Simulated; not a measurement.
# Ir2Se6Ta2, revPBE: a self-consistent calculation at fixed positions

Program: an electronic-structure code (development build), plane waves with its own PAW datasets. The cell is a known structure type with other elements put in, at an estimated volume. It was generated, and needn't be a real material.

## Input

Lengths are in Å, energies in eV and positions fractional. Keys for the starting density, mixing and convergence are left out.

```yaml
crystal:
  lattice:
    - [3.457081, 0.0, 0.0]
    - [1.728541, -7.200315, 0.0]
    - [0.0, 0.0, -7.935873]
  atoms:
    - { symbol: Ir, position: [0.998, 0.004, 0.75] }
    - { symbol: Ir, position: [0.002, 0.996, 0.25] }
    - { symbol: Se, position: [0.893, 0.214, 0.015] }
    - { symbol: Se, position: [0.107, 0.786, 0.515] }
    - { symbol: Se, position: [0.675, 0.65, 0.836] }
    - { symbol: Se, position: [0.325, 0.35, 0.336] }
    - { symbol: Ta, position: [0.2621, 0.4758, 0.012] }
    - { symbol: Ta, position: [0.7379, 0.5242, 0.512] }
    - { symbol: Se, position: [0.668, 0.664, 0.186] }
    - { symbol: Se, position: [0.332, 0.336, 0.686] }
kpoints:
  mp_grid: { grid: [5, 3, 3], shift: [0.5, 0.5, 0.0] }
magnetization:
  spin_polarized: false
scf:
  occupations: { method: cold, width: 0.021 }
  lower_state_search: "off"
hamiltonian:
  pseudopotentials: { kind: paw }
  xc: revpbe
basis:
  ecutwfc: 420
```

## Result

- Free energy: -76611.1660 eV per cell, -7661.1166 eV per atom (its zero depends on the PAW datasets)
- Energy extrapolated to zero smearing: -76611.1659 eV per cell
- Valence electrons: 156
- k-points at the start of the run: 16
- Spin: not polarised

Electrons near each atom are the smooth valence density's integral over a sphere (radii in Å: Ir 1.40, Se 1.40, Ta 1.40). The spheres may overlap, only waves up to 11 Å⁻¹ are summed, and the values aren't ionic charges.

| Atom | Electrons |
|---|---|
| Ir 1 | 15.66 |
| Ir 2 | 15.66 |
| Se 3 | 15.33 |
| Se 4 | 15.33 |
| Se 5 | 15.21 |
| Se 6 | 15.21 |
| Ta 7 | 11.44 |
| Ta 8 | 11.44 |
| Se 9 | 15.17 |
| Se 10 | 15.17 |

Long-wave Fourier components of the smooth valence density, as its integral over the cell times exp(-iG·r), in electrons:

| h k l | d, Å | Re | Im |
|---|---|---|---|
| 0 1 0 | 7.200 | -17.5 | 0.00 |
| 0 1 1 | 5.332 | 0.56 | -9.14 |
| 0 1 -1 | 5.332 | -0.56 | -9.14 |
| 0 0 2 | 3.968 | -12.4 | -3.19 |
| 0 2 0 | 3.600 | -2.08 | 0.00 |
| 0 1 2 | 3.475 | -17.3 | -2.27 |
| 0 1 -2 | 3.475 | -17.3 | 2.27 |
| 1 0 0 | 3.362 | 17.0 | 0.00 |
| 1 1 0 | 3.362 | 17.0 | 0.00 |
| 0 2 1 | 3.279 | 0.54 | -24.7 |
| 0 2 -1 | 3.279 | -0.54 | -24.7 |
| 1 0 1 | 3.095 | 0.81 | 17.9 |
| 1 0 -1 | 3.095 | -0.81 | 17.9 |
| 1 1 1 | 3.095 | -0.81 | -17.9 |

This state isn't known to be the ground state.
